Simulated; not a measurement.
# YSi2Ru2, PBE: a self-consistent calculation at fixed positions

Program: an electronic-structure code (development build), plane waves with its own PAW datasets. The cell is a known structure type with other elements put in, at an estimated volume. It was generated, and needn't be a real material.

## Input

Lengths are in Å, energies in eV and positions fractional. Keys for the starting density, mixing and convergence are left out.

```yaml
crystal:
  lattice:
    - [0.0, 4.011417, 0.0]
    - [4.011417, 0.0, 0.0]
    - [2.005709, 2.005709, -4.989585]
  atoms:
    - { symbol: "Y", position: [0.0, 0.0, 0.0] }
    - { symbol: Si, position: [0.378, 0.378, 0.244] }
    - { symbol: Si, position: [0.622, 0.622, 0.756] }
    - { symbol: Ru, position: [0.75, 0.25, 0.5] }
    - { symbol: Ru, position: [0.25, 0.75, 0.5] }
kpoints:
  mp_grid: { grid: [5, 5, 4], shift: [0.5, 0.5, 0.0] }
magnetization:
  spin_polarized: false
scf:
  occupations: { method: fermi_dirac, width: 0.0119 }
  lower_state_search: "off"
hamiltonian:
  pseudopotentials: { kind: paw }
  xc: pbe
basis:
  ecutwfc: 420
```

## Result

- Free energy: -16881.9558 eV per cell, -3376.3912 eV per atom (its zero depends on the PAW datasets)
- Energy extrapolated to zero smearing: -16881.9547 eV per cell
- Valence electrons: 51
- k-points at the start of the run: 33
- Spin: not polarised

Electrons near each atom are the smooth valence density's integral over a sphere (radii in Å: Y 1.40, Si 1.40, Ru 1.40). The spheres may overlap, only waves up to 11 Å⁻¹ are summed, and the values aren't ionic charges.

| Atom | Electrons |
|---|---|
| Y 1 | 8.90 |
| Si 2 | 4.06 |
| Si 3 | 4.06 |
| Ru 4 | 15.52 |
| Ru 5 | 15.52 |

Long-wave Fourier components of the smooth valence density, as its integral over the cell times exp(-iG·r), in electrons:

| h k l | d, Å | Re | Im |
|---|---|---|---|
| 0 0 1 | 4.990 | -18.2 | 0.00 |
| 0 1 1 | 3.722 | 3.99 | 0.00 |
| 1 0 1 | 3.722 | 3.99 | 0.00 |
| 0 1 0 | 3.722 | 3.99 | 0.00 |
| 1 0 0 | 3.722 | 3.99 | 0.00 |
| 1 1 1 | 2.837 | -11.6 | 0.00 |
| 1 -1 0 | 2.837 | -11.6 | 0.00 |
| 0 1 2 | 2.561 | 5.13 | 0.00 |
| 1 0 2 | 2.561 | 5.13 | 0.00 |
| 0 1 -1 | 2.561 | 5.12 | 0.00 |
| 1 0 -1 | 2.561 | 5.12 | 0.00 |
| 0 0 2 | 2.495 | 18.7 | 0.00 |
| 1 1 2 | 2.466 | 19.7 | 0.00 |
| 1 -1 1 | 2.466 | 19.7 | 0.00 |

This state isn't known to be the ground state.
